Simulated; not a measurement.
# DyRu2Bi2, r2SCAN +U: a self-consistent calculation at fixed positions

Program: an electronic-structure code (development build), plane waves with its own PAW datasets. The cell is a known structure type with other elements put in, at an estimated volume. It was generated, and needn't be a real material.

## Input

Lengths are in Å, energies in eV and positions fractional. Keys for the starting density, mixing and convergence are left out.

```yaml
crystal:
  lattice:
    - [0.0, 4.59219613, 0.0]
    - [4.59219613, 0.0, 0.0]
    - [2.29609806, 2.29609806, -5.2247213]
  atoms:
    - { symbol: Dy, position: [0.0, 0.0, 0.0], spin: 5.0 }
    - { symbol: Ru, position: [0.75, 0.25, 0.5], spin: -2.0 }
    - { symbol: Ru, position: [0.25, 0.75, 0.5], spin: 2.0 }
    - { symbol: Bi, position: [0.354, 0.354, 0.292] }
    - { symbol: Bi, position: [0.646, 0.646, 0.708] }
kpoints:
  mp_grid: { grid: [4, 4, 4], shift: [0.0, 0.0, 0.5] }
magnetization:
  spin_polarized: true
scf:
  occupations: { method: fermi_dirac, width: 0.0629 }
hamiltonian:
  pseudopotentials: { kind: paw }
  xc: r2scan
  hubbard:
    projectors: all-electron-ortho-atomic
    sites:
      - { species: Dy, l: f, u_eff: 6.68 }
      - { species: Ru, l: d, u_eff: 1.71 }
basis:
  ecutwfc: 500
```

## Result

- Free energy: -47217.5287 eV per cell, -9443.5057 eV per atom (its zero depends on the PAW datasets)
- Energy extrapolated to zero smearing: -47217.5070 eV per cell
- Valence electrons: 82
- k-points at the start of the run: 32 (the crystal's symmetry wasn't imposed)
- Spin: collinear
- Total spin moment of the cell: about 4.5 μB

Electrons near each atom are the smooth valence density's integral over a sphere (radii in Å: Dy 1.40, Ru 1.40, Bi 1.40). The spheres may overlap, only waves up to 11 Å⁻¹ are summed, and the values aren't ionic charges. The spin moments are the program's own, from other spheres that don't overlap.

| Atom | Electrons | Spin moment, μB |
|---|---|---|
| Dy 1 | 17.49 | 5.17 |
| Ru 2 | 15.51 | -0.41 |
| Ru 3 | 15.51 | -0.41 |
| Bi 4 | 13.26 | 0.00 |
| Bi 5 | 13.26 | 0.00 |

Long-wave Fourier components of the smooth valence density, as its integral over the cell times exp(-iG·r), in electrons:

| h k l | d, Å | Re | Im |
|---|---|---|---|
| 0 0 1 | 5.225 | -16.7 | 0.00 |
| 0 1 0 | 4.204 | 2.31 | 0.00 |
| 1 0 0 | 4.204 | 2.31 | 0.00 |
| 0 1 1 | 4.204 | 2.31 | 0.00 |
| 1 0 1 | 4.204 | 2.31 | 0.00 |
| 1 1 1 | 3.247 | 9.16 | 0.00 |
| 1 -1 0 | 3.247 | 9.16 | 0.00 |
| 0 1 -1 | 2.775 | 25.0 | 0.00 |
| 1 0 -1 | 2.775 | 25.0 | 0.00 |
| 0 1 2 | 2.775 | 25.0 | 0.00 |
| 1 0 2 | 2.775 | 25.0 | 0.00 |
| 1 1 0 | 2.758 | 25.9 | 0.00 |
| 1 -1 1 | 2.758 | 25.9 | 0.00 |
| 1 -1 -1 | 2.758 | 25.9 | 0.00 |

This state isn't known to be the ground state. An open f shell has many self-consistent states, and a run often ends in a higher one.
